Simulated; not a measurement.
# Ba2IrCl6, r2SCAN: a self-consistent calculation at fixed positions

Program: an electronic-structure code (development build), plane waves with its own PAW datasets. The cell is a known structure type with other elements put in, at an estimated volume. It was generated, and needn't be a real material.

## Input

Lengths are in Å, energies in eV and positions fractional. Keys for the starting density, mixing and convergence are left out.

```yaml
crystal:
  lattice:
    - [0.0, 4.867068, 4.867068]
    - [4.867068, 0.0, 4.867068]
    - [4.867068, 4.867068, 0.0]
  atoms:
    - { symbol: Ba, position: [0.25, 0.25, 0.25] }
    - { symbol: Ba, position: [0.75, 0.75, 0.75] }
    - { symbol: Ir, position: [0.0, 0.0, 0.0] }
    - { symbol: Cl, position: [0.757, 0.243, 0.243] }
    - { symbol: Cl, position: [0.243, 0.757, 0.243] }
    - { symbol: Cl, position: [0.243, 0.757, 0.757] }
    - { symbol: Cl, position: [0.757, 0.243, 0.757] }
    - { symbol: Cl, position: [0.243, 0.243, 0.757] }
    - { symbol: Cl, position: [0.757, 0.757, 0.243] }
kpoints:
  mp_grid: { grid: [3, 3, 3], shift: [0.0, 0.0, 0.0] }
magnetization:
  spin_polarized: false
scf:
  occupations: { method: fermi_dirac }
  lower_state_search: "off"
hamiltonian:
  pseudopotentials: { kind: paw }
  xc: r2scan
basis:
  ecutwfc: 500
```

## Result

- Free energy: -30396.0436 eV per cell, -3377.3382 eV per atom (its zero depends on the PAW datasets)
- Energy extrapolated to zero smearing: -30395.9876 eV per cell
- Valence electrons: 79
- k-points at the start of the run: 4
- Spin: not polarised

Electrons near each atom are the smooth valence density's integral over a sphere (radii in Å: Ba 1.40, Ir 1.40, Cl 1.28). The spheres may overlap, only waves up to 11 Å⁻¹ are summed, and the values aren't ionic charges.

| Atom | Electrons |
|---|---|
| Ba 1 | 7.25 |
| Ba 2 | 7.25 |
| Ir 3 | 16.21 |
| Cl 4 | 6.30 |
| Cl 5 | 6.30 |
| Cl 6 | 6.30 |
| Cl 7 | 6.30 |
| Cl 8 | 6.30 |
| Cl 9 | 6.30 |

Long-wave Fourier components of the smooth valence density, as its integral over the cell times exp(-iG·r), in electrons:

| h k l | d, Å | Re | Im |
|---|---|---|---|
| 1 1 1 | 5.620 | 15.9 | 0.00 |
| 0 0 1 | 5.620 | 15.9 | 0.00 |
| 0 1 0 | 5.620 | 15.9 | 0.00 |
| 1 0 0 | 5.620 | 15.9 | 0.00 |
| 0 1 1 | 4.867 | 12.4 | 0.00 |
| 1 0 1 | 4.867 | 12.4 | 0.00 |
| 1 1 0 | 4.867 | 12.4 | 0.00 |
| 1 2 1 | 3.442 | 11.3 | 0.00 |
| 2 1 1 | 3.442 | 11.3 | 0.00 |
| 0 1 -1 | 3.442 | 11.3 | 0.00 |
| 1 0 -1 | 3.442 | 11.3 | 0.00 |
| 1 1 2 | 3.442 | 11.3 | 0.00 |
| 1 -1 0 | 3.442 | 11.3 | 0.00 |
| 0 1 2 | 2.935 | 9.48 | 0.00 |

This state isn't known to be the ground state.
